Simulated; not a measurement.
# Pt2As, HSE06: a self-consistent calculation at fixed positions

Program: an electronic-structure code (development build), plane waves with its own PAW datasets. The cell is a known structure type with other elements put in, at an estimated volume. It was generated, and needn't be a real material.

## Input

Lengths are in Å, energies in eV and positions fractional. Keys for the starting density, mixing and convergence are left out.

```yaml
crystal:
  lattice:
    - [0.0, 0.0, 4.12653]
    - [2.897373, 0.0, 0.0]
    - [1.448687, 4.346584, -2.063265]
  atoms:
    - { symbol: Pt, position: [0.353, 0.647, 0.706] }
    - { symbol: Pt, position: [0.647, 0.353, 0.294] }
    - { symbol: As, position: [0.0, 0.0, 0.0] }
kpoints:
  mp_grid: { grid: [3, 4, 3], shift: [0, 0, 0] }
magnetization:
  spin_polarized: false
scf:
  occupations: { method: fermi_dirac }
hamiltonian:
  pseudopotentials: { kind: paw }
  xc: hse06
basis:
  ecutwfc: 420
```

## Result

The hybrid ran on the mesh above. Its free energy and density were then corrected to a 5×7×4 mesh, by adding the change that a PBE run showed between the two meshes.

- Free energy: -29907.0184 eV per cell, -9969.0061 eV per atom (its zero depends on the PAW datasets)
- Valence electrons: 51
- k-points at the start of the run: 14
- Spin: not polarised

Electrons near each atom are the smooth valence density's integral over a sphere (radii in Å: Pt 1.40, As 1.40). The spheres may overlap, only waves up to 11 Å⁻¹ are summed, and the values aren't ionic charges.

| Atom | Electrons |
|---|---|
| Pt 1 | 16.93 |
| Pt 2 | 16.93 |
| As 3 | 13.83 |

Long-wave Fourier components of the smooth valence density, as its integral over the cell times exp(-iG·r), in electrons:

| h k l | d, Å | Re | Im |
|---|---|---|---|
| 0 0 1 | 4.347 | 4.37 | 0.00 |
| 1 0 0 | 3.728 | -4.29 | 0.00 |
| 1 0 -1 | 3.728 | -4.29 | 0.00 |
| 0 1 0 | 2.749 | -2.68 | 0.00 |
| 0 1 1 | 2.749 | -2.68 | 0.00 |
| 1 0 1 | 2.371 | 23.8 | 0.00 |
| 1 0 -2 | 2.371 | 23.8 | 0.00 |
| 1 1 0 | 2.371 | 25.0 | 0.00 |
| 1 -1 -1 | 2.371 | 25.0 | 0.00 |
| 0 0 2 | 2.173 | -4.83 | 0.00 |
| 1 1 -1 | 2.082 | 3.72 | 0.00 |
| 1 -1 0 | 2.082 | 3.72 | 0.00 |
| 1 -1 -2 | 2.082 | 3.73 | 0.00 |
| 1 1 1 | 2.082 | 3.73 | 0.00 |

This state isn't known to be the ground state.
